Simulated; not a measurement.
# In2Ta4Ge4, PBE: a self-consistent calculation at fixed positions

Program: an electronic-structure code (development build), plane waves with its own PAW datasets. The cell is a known structure type with other elements put in, then strained and with its atoms displaced. It was generated, and needn't be a real material.

## Input

Lengths are in Å, energies in eV and positions fractional. Keys for the starting density, mixing and convergence are left out.

```yaml
crystal:
  lattice:
    - [6.974373, -0.027823, 0.002816]
    - [-0.027823, 7.013141, -0.011102]
    - [0.001631, -0.006431, 4.087758]
  atoms:
    - { symbol: In, position: [0.994313, 0.010194, 0.930919] }
    - { symbol: In, position: [0.485746, 0.507657, 0.995215] }
    - { symbol: Ta, position: [0.183013, 0.684853, 0.50989] }
    - { symbol: Ta, position: [0.319519, 0.157653, 0.455096] }
    - { symbol: Ta, position: [0.792947, 0.312776, 0.510476] }
    - { symbol: Ta, position: [0.675863, 0.818227, 0.454298] }
    - { symbol: Ge, position: [0.368074, 0.852173, 0.031262] }
    - { symbol: Ge, position: [0.121112, 0.374385, 0.020967] }
    - { symbol: Ge, position: [0.623548, 0.109643, 0.962464] }
    - { symbol: Ge, position: [0.880286, 0.600654, 0.969419] }
kpoints:
  mp_grid: { grid: [3, 3, 5], shift: [0.5, 0.0, 0.0] }
magnetization:
  spin_polarized: false
scf:
  occupations: { method: fermi_dirac }
  lower_state_search: "off"
hamiltonian:
  pseudopotentials: { kind: paw }
  xc: pbe
basis:
  ecutwfc: 420
```

## Result

- Free energy: -68099.6612 eV per cell, -6809.9661 eV per atom (its zero depends on the PAW datasets)
- Energy extrapolated to zero smearing: -68099.5000 eV per cell
- Valence electrons: 134
- k-points at the start of the run: 23
- Spin: not polarised

Electrons near each atom are the smooth valence density's integral over a sphere (radii in Å: In 1.40, Ta 1.40, Ge 1.40). The spheres may overlap, only waves up to 11 Å⁻¹ are summed, and the values aren't ionic charges.

| Atom | Electrons |
|---|---|
| In 1 | 11.51 |
| In 2 | 11.58 |
| Ta 3 | 10.97 |
| Ta 4 | 10.90 |
| Ta 5 | 10.95 |
| Ta 6 | 10.89 |
| Ge 7 | 13.28 |
| Ge 8 | 13.15 |
| Ge 9 | 13.16 |
| Ge 10 | 13.11 |

Long-wave Fourier components of the smooth valence density, as its integral over the cell times exp(-iG·r), in electrons:

| h k l | d, Å | Re | Im |
|---|---|---|---|
| 0 1 0 | 7.013 | 0.26 | 1.19 |
| 1 0 0 | 6.974 | -1.37 | -0.74 |
| 1 -1 0 | 4.965 | -13.9 | 2.82 |
| 1 1 0 | 4.926 | -7.20 | -2.05 |
| 0 0 1 | 4.088 | 27.7 | 1.54 |
| 0 1 -1 | 3.536 | -5.06 | -0.96 |
| 1 0 1 | 3.528 | -4.41 | 4.39 |
| 0 1 1 | 3.527 | -2.03 | 0.72 |
| 1 0 -1 | 3.525 | 7.10 | -7.08 |
| 0 2 0 | 3.506 | 0.36 | -3.04 |
| 2 0 0 | 3.487 | -3.76 | 0.02 |
| 1 -1 1 | 3.160 | 2.41 | 4.91 |
| 1 -1 -1 | 3.151 | -3.15 | 5.70 |
| 1 1 -1 | 3.148 | 3.57 | -7.92 |

This state isn't known to be the ground state.
